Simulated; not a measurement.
# Li2N2O6, LDA: a self-consistent calculation at fixed positions

Program: an electronic-structure code (development build), plane waves with its own PAW datasets. The cell is strained, with displaced atoms. It was generated, and needn't be a real material.

## Input

Lengths are in Å, energies in eV and positions fractional. Keys for the starting density, mixing and convergence are left out.

```yaml
crystal:
  lattice:
    - [1.903125, -4.356449, -0.002204]
    - [0.017567, 2.616833, -3.99763]
    - [5.786738, 0.020545, -0.012341]
  atoms:
    - { symbol: Li, position: [0.041797, 0.049651, 0.986722] }
    - { symbol: Li, position: [0.006505, 0.533159, 0.485635] }
    - { symbol: "N", position: [0.51713, 0.806795, 0.736232] }
    - { symbol: "N", position: [0.561611, 0.319071, 0.239459] }
    - { symbol: O, position: [0.993572, 0.782659, 0.728722] }
    - { symbol: O, position: [0.474694, 0.182872, 0.746642] }
    - { symbol: O, position: [0.977891, 0.276979, 0.774169] }
    - { symbol: O, position: [0.053219, 0.223277, 0.245051] }
    - { symbol: O, position: [0.496595, 0.759682, 0.243387] }
    - { symbol: O, position: [0.98946, 0.74925, 0.282628] }
kpoints:
  mp_grid: { grid: [5, 5, 4], shift: [0.5, 0.0, 0.0] }
magnetization:
  spin_polarized: false
scf:
  occupations: { method: fermi_dirac }
  lower_state_search: "off"
hamiltonian:
  pseudopotentials: { kind: paw }
  xc: lda
basis:
  ecutwfc: 420
```

## Result

- Free energy: -4450.6072 eV per cell, -445.0607 eV per atom (its zero depends on the PAW datasets)
- Energy extrapolated to zero smearing: -4450.4320 eV per cell
- Valence electrons: 52
- k-points at the start of the run: 51
- Spin: not polarised

Electrons near each atom are the smooth valence density's integral over a sphere (radii in Å: Li 1.40, N 1.02, O 0.95). The spheres may overlap, only waves up to 11 Å⁻¹ are summed, and the values aren't ionic charges.

| Atom | Electrons |
|---|---|
| Li 1 | 5.24 |
| Li 2 | 5.30 |
| N 3 | 3.94 |
| N 4 | 3.91 |
| O 5 | 5.19 |
| O 6 | 5.23 |
| O 7 | 5.20 |
| O 8 | 5.21 |
| O 9 | 5.18 |
| O 10 | 5.23 |

Long-wave Fourier components of the smooth valence density, as its integral over the cell times exp(-iG·r), in electrons:

| h k l | d, Å | Re | Im |
|---|---|---|---|
| 0 0 1 | 5.130 | -0.79 | -0.04 |
| 1 -1 0 | 3.999 | -0.02 | -0.87 |
| 0 1 0 | 3.997 | 2.97 | 0.37 |
| 1 0 1 | 3.964 | -1.33 | -0.36 |
| 1 0 0 | 3.650 | 6.72 | -0.19 |
| 0 1 1 | 3.643 | 6.32 | 0.34 |
| 1 -1 1 | 3.618 | 5.90 | -1.71 |
| 1 -1 -1 | 2.832 | 1.49 | 5.93 |
| 0 1 -1 | 2.818 | 0.63 | -6.58 |
| 1 0 2 | 2.793 | 1.66 | 2.67 |
| 0 0 2 | 2.565 | -23.1 | 0.76 |
| 1 0 -1 | 2.481 | -0.23 | -0.39 |
| 0 1 2 | 2.469 | -1.64 | -0.84 |
| 1 -1 2 | 2.453 | -0.04 | -0.43 |

This state isn't known to be the ground state.
